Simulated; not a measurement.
# B4Rh5Ca2, r2SCAN: a self-consistent calculation at fixed positions

Program: an electronic-structure code (development build), plane waves with its own PAW datasets. The cell is strained, with displaced atoms. It was generated, and needn't be a real material.

## Input

Lengths are in Å, energies in eV and positions fractional. Keys for the starting density, mixing and convergence are left out.

```yaml
crystal:
  lattice:
    - [-5.43587, 0.011752, -0.02537]
    - [2.744002, 0.022318, 5.605107]
    - [2.707467, 4.842864, 0.037128]
  atoms:
    - { symbol: B, position: [0.479617, 0.252682, 0.681192] }
    - { symbol: B, position: [0.80125, 0.270475, 0.301828] }
    - { symbol: B, position: [0.515936, 0.727777, 0.3235] }
    - { symbol: B, position: [0.247494, 0.766277, 0.69632] }
    - { symbol: Rh, position: [0.190347, 0.510465, 0.475517] }
    - { symbol: Rh, position: [0.773957, 0.506634, 0.521427] }
    - { symbol: Rh, position: [0.482164, 0.951358, 0.03515] }
    - { symbol: Ca, position: [0.15944, 0.257708, 0.02971] }
    - { symbol: Ca, position: [0.843642, 0.73366, 0.003573] }
    - { symbol: Rh, position: [0.032939, 0.011371, 0.491452] }
    - { symbol: Rh, position: [0.484018, 0.029324, 0.496515] }
kpoints:
  mp_grid: { grid: [4, 3, 4], shift: [0.0, 0.5, 0.5] }
magnetization:
  spin_polarized: false
scf:
  occupations: { method: fermi_dirac }
  lower_state_search: "off"
hamiltonian:
  pseudopotentials: { kind: paw }
  xc: r2scan
basis:
  ecutwfc: 500
```

## Result

- Free energy: -36350.1567 eV per cell, -3304.5597 eV per atom (its zero depends on the PAW datasets)
- Energy extrapolated to zero smearing: -36350.0939 eV per cell
- Valence electrons: 117
- k-points at the start of the run: 24
- Spin: not polarised

Electrons near each atom are the smooth valence density's integral over a sphere (radii in Å: B 1.15, Rh 1.40, Ca 1.40). The spheres may overlap, only waves up to 11 Å⁻¹ are summed, and the values aren't ionic charges.

| Atom | Electrons |
|---|---|
| B 1 | 3.15 |
| B 2 | 3.20 |
| B 3 | 3.20 |
| B 4 | 3.38 |
| Rh 5 | 16.98 |
| Rh 6 | 16.82 |
| Rh 7 | 16.93 |
| Ca 8 | 8.54 |
| Ca 9 | 8.56 |
| Rh 10 | 16.78 |
| Rh 11 | 16.94 |

Long-wave Fourier components of the smooth valence density, as its integral over the cell times exp(-iG·r), in electrons:

| h k l | d, Å | Re | Im |
|---|---|---|---|
| 0 1 0 | 5.592 | 12.2 | 2.25 |
| 0 0 1 | 4.848 | -30.6 | -6.05 |
| 1 -1 -1 | 4.379 | -2.86 | 7.16 |
| 1 -1 0 | 4.378 | -11.9 | -4.56 |
| 1 0 0 | 4.367 | -2.15 | -5.15 |
| 1 0 -1 | 4.338 | -9.34 | 1.31 |
| 0 1 1 | 3.682 | 10.2 | 2.98 |
| 0 1 -1 | 3.645 | 11.1 | 8.18 |
| 1 -2 -1 | 2.947 | -19.9 | 8.12 |
| 1 -2 0 | 2.937 | -7.37 | 1.10 |
| 1 1 0 | 2.928 | -22.4 | -7.53 |
| 1 1 -1 | 2.910 | -12.7 | -4.62 |
| 0 2 0 | 2.796 | 32.3 | -1.78 |
| 2 -1 -1 | 2.718 | -11.7 | -3.19 |

This state isn't known to be the ground state.
